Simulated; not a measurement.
# I4F4O8, a composed functional: a self-consistent calculation at fixed positions

Program: an electronic-structure code (development build), plane waves with its own PAW datasets. The cell matches entry 4320644 of the Crystallography Open Database, at 0.988 times its volume per atom.

## Input

Lengths are in Å, energies in eV and positions fractional. Keys for the starting density, mixing and convergence are left out.

```yaml
crystal:
  lattice:
    - [5.420071, 0.0, 0.0]
    - [0.0, 5.644164, 0.0]
    - [0.0, 0.0, 7.659012]
  atoms:
    - { symbol: I, position: [0.20529, 0.6001, 0.16435] }
    - { symbol: I, position: [0.29471, 0.3999, 0.66435] }
    - { symbol: I, position: [0.70529, 0.8999, 0.83565] }
    - { symbol: I, position: [0.79471, 0.1001, 0.33565] }
    - { symbol: F, position: [0.3659, 0.3221, 0.0846] }
    - { symbol: F, position: [0.1341, 0.6779, 0.5846] }
    - { symbol: F, position: [0.8659, 0.1779, 0.9154] }
    - { symbol: F, position: [0.6341, 0.8221, 0.4154] }
    - { symbol: O, position: [0.9369, 0.4463, 0.2431] }
    - { symbol: O, position: [0.5631, 0.5537, 0.7431] }
    - { symbol: O, position: [0.4369, 0.0537, 0.7569] }
    - { symbol: O, position: [0.0631, 0.9463, 0.2569] }
    - { symbol: O, position: [0.1046, 0.6642, 0.9502] }
    - { symbol: O, position: [0.3954, 0.3358, 0.4502] }
    - { symbol: O, position: [0.6046, 0.8358, 0.0498] }
    - { symbol: O, position: [0.8954, 0.1642, 0.5498] }
kpoints:
  mp_grid: { grid: [4, 3, 3], shift: [0.5, 0.5, 0.5] }
magnetization:
  spin_polarized: false
scf:
  occupations: { method: fermi_dirac }
  lower_state_search: "off"
hamiltonian:
  pseudopotentials: { kind: paw }
  xc: { exchange: slater, correlation: pbe }
basis:
  ecutwfc: 420
```

## Result

- Free energy: -36679.6118 eV per cell, -2292.4757 eV per atom (its zero depends on the PAW datasets)
- Energy extrapolated to zero smearing: -36679.6118 eV per cell
- Valence electrons: 144
- k-points at the start of the run: 8
- Spin: not polarised

Electrons near each atom are the smooth valence density's integral over a sphere (radii in Å: I 1.40, F 0.96, O 0.95). The spheres may overlap, only waves up to 11 Å⁻¹ are summed, and the values aren't ionic charges.

| Atom | Electrons |
|---|---|
| I 1 | 16.00 |
| I 2 | 16.00 |
| I 3 | 16.00 |
| I 4 | 16.00 |
| F 5 | 6.68 |
| F 6 | 6.68 |
| F 7 | 6.68 |
| F 8 | 6.68 |
| O 9 | 5.71 |
| O 10 | 5.71 |
| O 11 | 5.71 |
| O 12 | 5.71 |
| O 13 | 5.69 |
| O 14 | 5.69 |
| O 15 | 5.69 |
| O 16 | 5.69 |

Long-wave Fourier components of the smooth valence density, as the integral over the cell of the density times exp(-iG·r), in electrons:

| h k l | d, Å | Re | Im |
|---|---|---|---|
| 0 1 1 | 4.544 | 0.00 | 12.9 |
| 0 1 -1 | 4.544 | 0.00 | 12.9 |
| 1 0 1 | 4.424 | 0.00 | -17.8 |
| 1 0 -1 | 4.424 | 0.00 | 17.8 |
| 1 1 0 | 3.909 | 0.00 | 43.3 |
| 1 -1 0 | 3.909 | 0.00 | 43.3 |
| 0 0 2 | 3.829 | -14.0 | 0.00 |
| 1 1 1 | 3.482 | -7.35 | -12.7 |
| 1 1 -1 | 3.482 | -7.35 | 12.7 |
| 1 -1 1 | 3.482 | -7.35 | 12.7 |
| 1 -1 -1 | 3.482 | -7.35 | -12.7 |
| 0 1 2 | 3.169 | 0.00 | 33.5 |
| 0 1 -2 | 3.169 | 0.00 | -33.5 |
| 1 0 2 | 3.128 | -41.4 | 0.00 |

This state isn't known to be the ground state.
